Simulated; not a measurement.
# Eu4N4, a composed functional: a self-consistent calculation at fixed positions

Program: an electronic-structure code (development build), plane waves with its own PAW datasets. The cell is strained, with displaced atoms. It was generated, and needn't be a real material.

## Input

Lengths are in Å, energies in eV and positions fractional. Keys for the starting density, mixing and convergence are left out.

```yaml
crystal:
  lattice:
    - [-2.436187, 0.00689, 2.446615]
    - [2.488144, -4.850913, 2.484792]
    - [2.461009, 4.837559, 2.485218]
  atoms:
    - { symbol: Eu, position: [0.015228, 0.021848, 0.012885] }
    - { symbol: Eu, position: [0.966956, 0.50095, 0.489491] }
    - { symbol: Eu, position: [0.5202, 0.018727, 0.502231] }
    - { symbol: Eu, position: [0.506567, 0.515484, 0.999879] }
    - { symbol: "N", position: [0.0128, 0.249852, 0.766631] }
    - { symbol: "N", position: [0.002794, 0.740225, 0.269931] }
    - { symbol: "N", position: [0.507989, 0.236647, 0.231199] }
    - { symbol: "N", position: [0.475506, 0.754214, 0.762024] }
kpoints:
  mp_grid: { grid: [5, 3, 3], shift: [0.0, 0.0, 0.0] }
magnetization:
  spin_polarized: false
scf:
  occupations: { method: fermi_dirac, width: 0.1399 }
  lower_state_search: "off"
hamiltonian:
  pseudopotentials: { kind: paw }
  xc: { exchange: { rpw86: 0.43, slater: 0.57 }, correlation: pbesol }
basis:
  ecutwfc: 420
```

## Result

- Free energy: -36097.8356 eV per cell, -4512.2294 eV per atom (its zero depends on the PAW datasets)
- Energy extrapolated to zero smearing: -36095.6980 eV per cell
- Valence electrons: 88
- k-points at the start of the run: 23
- Spin: not polarised

Electrons near each atom are the smooth valence density's integral over a sphere (radii in Å: Eu 1.40, N 1.02). The spheres may overlap, only waves up to 11 Å⁻¹ are summed, and the values aren't ionic charges.

| Atom | Electrons |
|---|---|
| Eu 1 | 15.02 |
| Eu 2 | 14.96 |
| Eu 3 | 14.92 |
| Eu 4 | 14.96 |
| N 5 | 4.78 |
| N 6 | 4.79 |
| N 7 | 4.84 |
| N 8 | 4.74 |

Long-wave Fourier components of the smooth valence density, as its integral over the cell times exp(-iG·r), in electrons:

| h k l | d, Å | Re | Im |
|---|---|---|---|
| 0 1 0 | 5.692 | 0.07 | -2.13 |
| 0 0 1 | 5.671 | 0.80 | -1.82 |
| 0 1 -1 | 4.844 | 0.18 | -0.27 |
| 0 1 1 | 3.507 | -0.07 | -0.27 |
| 1 0 0 | 3.453 | -0.14 | 2.23 |
| 1 0 1 | 2.957 | 0.29 | -5.19 |
| 1 1 0 | 2.953 | 0.02 | -3.06 |
| 1 -1 0 | 2.950 | -0.90 | -1.03 |
| 1 0 -1 | 2.942 | -1.63 | -2.21 |
| 0 2 -1 | 2.938 | 0.49 | -0.76 |
| 0 1 -2 | 2.929 | 1.39 | 1.70 |
| 0 2 0 | 2.846 | 22.6 | -7.29 |
| 0 0 2 | 2.836 | 23.3 | 0.72 |
| 1 -1 1 | 2.817 | 22.8 | 3.44 |

This state isn't known to be the ground state.
